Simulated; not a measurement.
# S8TlTa5, r2SCAN: a self-consistent calculation at fixed positions

Program: an electronic-structure code (development build), plane waves with its own PAW datasets. The cell is a known structure type with other elements put in, at an estimated volume. It was generated, and needn't be a real material.

## Input

Lengths are in Å, energies in eV and positions fractional. Keys for the starting density, mixing and convergence are left out.

```yaml
crystal:
  lattice:
    - [0.0, 3.376466, 0.0]
    - [8.932139, -1.688233, 0.0]
    - [2.099198, 0.0, -8.457122]
  atoms:
    - { symbol: S, position: [0.2955, 0.519, 0.6589] }
    - { symbol: S, position: [0.7765, 0.481, 0.3411] }
    - { symbol: Tl, position: [0.0, 0.0, 0.0] }
    - { symbol: Ta, position: [0.555, 0.0, 0.5] }
    - { symbol: Ta, position: [0.1947, 0.3014, 0.5088] }
    - { symbol: Ta, position: [0.8933, 0.6986, 0.4912] }
    - { symbol: S, position: [0.6219, 0.1698, 0.6832] }
    - { symbol: S, position: [0.4521, 0.8302, 0.3168] }
    - { symbol: S, position: [0.7024, 0.3228, 0.9987] }
    - { symbol: S, position: [0.3796, 0.6772, 0.0013] }
    - { symbol: Ta, position: [0.8296, 0.5812, 0.8538] }
    - { symbol: Ta, position: [0.2484, 0.4188, 0.1462] }
    - { symbol: S, position: [0.9471, 0.8522, 0.6756] }
    - { symbol: S, position: [0.0949, 0.1478, 0.3244] }
kpoints:
  mp_grid: { grid: [5, 2, 2], shift: [0.0, 0.5, 0.5] }
magnetization:
  spin_polarized: false
scf:
  occupations: { method: fermi_dirac }
  lower_state_search: "off"
hamiltonian:
  pseudopotentials: { kind: paw }
  xc: r2scan
basis:
  ecutwfc: 500
```

## Result

- Free energy: -68441.1936 eV per cell, -4888.6567 eV per atom (its zero depends on the PAW datasets)
- Energy extrapolated to zero smearing: -68441.0944 eV per cell
- Valence electrons: 126
- k-points at the start of the run: 10
- Spin: not polarised

Electrons near each atom are the smooth valence density's integral over a sphere (radii in Å: S 1.32, Tl 1.40, Ta 1.40). The spheres may overlap, only waves up to 11 Å⁻¹ are summed, and the values aren't ionic charges.

| Atom | Electrons |
|---|---|
| S 1 | 5.67 |
| S 2 | 5.67 |
| Tl 3 | 11.16 |
| Ta 4 | 11.53 |
| Ta 5 | 11.48 |
| Ta 6 | 11.48 |
| S 7 | 5.64 |
| S 8 | 5.64 |
| S 9 | 5.67 |
| S 10 | 5.67 |
| Ta 11 | 11.49 |
| Ta 12 | 11.49 |
| S 13 | 5.75 |
| S 14 | 5.75 |

Long-wave Fourier components of the smooth valence density, as its integral over the cell times exp(-iG·r), in electrons:

| h k l | d, Å | Re | Im |
|---|---|---|---|
| 0 1 0 | 8.669 | -8.23 | 0.00 |
| 0 0 1 | 8.457 | -13.4 | 0.00 |
| 0 1 1 | 6.948 | -16.2 | 0.00 |
| 0 1 -1 | 5.434 | -0.95 | 0.00 |
| 0 2 0 | 4.335 | 9.55 | 0.00 |
| 0 2 1 | 4.301 | 26.5 | 0.00 |
| 0 0 2 | 4.229 | 25.8 | 0.00 |
| 0 1 2 | 4.222 | 1.49 | 0.00 |
| 0 2 -1 | 3.528 | 1.74 | 0.00 |
| 0 1 -2 | 3.484 | 17.7 | 0.00 |
| 0 2 2 | 3.474 | 11.1 | 0.00 |
| 1 0 0 | 3.314 | 9.28 | 0.68 |
| 1 -1 0 | 3.314 | 9.29 | 0.68 |
| 1 0 1 | 3.135 | -4.98 | 2.15 |

This state isn't known to be the ground state.
